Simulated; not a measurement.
# LaBi2O4I, a composed functional: a self-consistent calculation at fixed positions

Program: an electronic-structure code (development build), plane waves with its own PAW datasets. The cell is strained, with displaced atoms. It was generated, and needn't be a real material.

## Input

Lengths are in Å, energies in eV and positions fractional. Keys for the starting density, mixing and convergence are left out.

```yaml
crystal:
  lattice:
    - [3.954653, -0.000948, 0.002196]
    - [-0.000948, 3.950228, -0.000695]
    - [0.0053, -0.001677, 9.531384]
  atoms:
    - { symbol: La, position: [0.998981, 0.020703, 0.00224] }
    - { symbol: Bi, position: [0.484449, 0.476305, 0.737339] }
    - { symbol: Bi, position: [0.478868, 0.495645, 0.260996] }
    - { symbol: O, position: [0.487786, 0.003466, 0.847704] }
    - { symbol: O, position: [0.994943, 0.506314, 0.849382] }
    - { symbol: O, position: [0.510646, 0.015645, 0.150913] }
    - { symbol: O, position: [0.994569, 0.499626, 0.149226] }
    - { symbol: I, position: [0.000477, 0.005547, 0.507062] }
kpoints:
  mp_grid: { grid: [5, 5, 2], shift: [0.5, 0.0, 0.0] }
magnetization:
  spin_polarized: false
scf:
  occupations: { method: fermi_dirac }
  lower_state_search: "off"
hamiltonian:
  pseudopotentials: { kind: paw }
  xc: { exchange: { slater: 0.75, pbe: 0.25 }, correlation: lda }
basis:
  ecutwfc: 420
```

## Result

- Free energy: -40168.4985 eV per cell, -5021.0623 eV per atom (its zero depends on the PAW datasets)
- Energy extrapolated to zero smearing: -40168.4985 eV per cell
- Valence electrons: 82
- k-points at the start of the run: 26
- Spin: not polarised

Electrons near each atom are the smooth valence density's integral over a sphere (radii in Å: La 1.40, Bi 1.40, O 0.95, I 1.40). The spheres may overlap, only waves up to 11 Å⁻¹ are summed, and the values aren't ionic charges.

| Atom | Electrons |
|---|---|
| La 1 | 8.36 |
| Bi 2 | 12.76 |
| Bi 3 | 12.75 |
| O 4 | 5.69 |
| O 5 | 5.68 |
| O 6 | 5.70 |
| O 7 | 5.70 |
| I 8 | 15.13 |

Long-wave Fourier components of the smooth valence density, as the integral over the cell of the density times exp(-iG·r), in electrons:

| h k l | d, Å | Re | Im |
|---|---|---|---|
| 0 0 1 | 9.531 | 5.40 | 0.65 |
| 0 0 2 | 4.766 | -8.32 | -1.67 |
| 1 0 0 | 3.955 | -1.22 | -1.97 |
| 0 1 0 | 3.950 | -1.34 | -3.35 |
| 1 0 1 | 3.654 | -4.42 | 0.81 |
| 1 0 -1 | 3.651 | -4.97 | -0.01 |
| 0 1 -1 | 3.650 | -5.57 | -0.98 |
| 0 1 1 | 3.649 | -4.29 | 0.15 |
| 0 0 3 | 3.177 | -20.2 | 1.05 |
| 1 0 2 | 3.045 | 30.9 | 0.86 |
| 0 1 -2 | 3.042 | 30.6 | 1.41 |
| 1 0 -2 | 3.042 | 29.6 | 2.55 |
| 0 1 2 | 3.041 | 29.1 | -0.28 |
| 1 -1 0 | 2.796 | 10.3 | 0.19 |

This state isn't known to be the ground state.
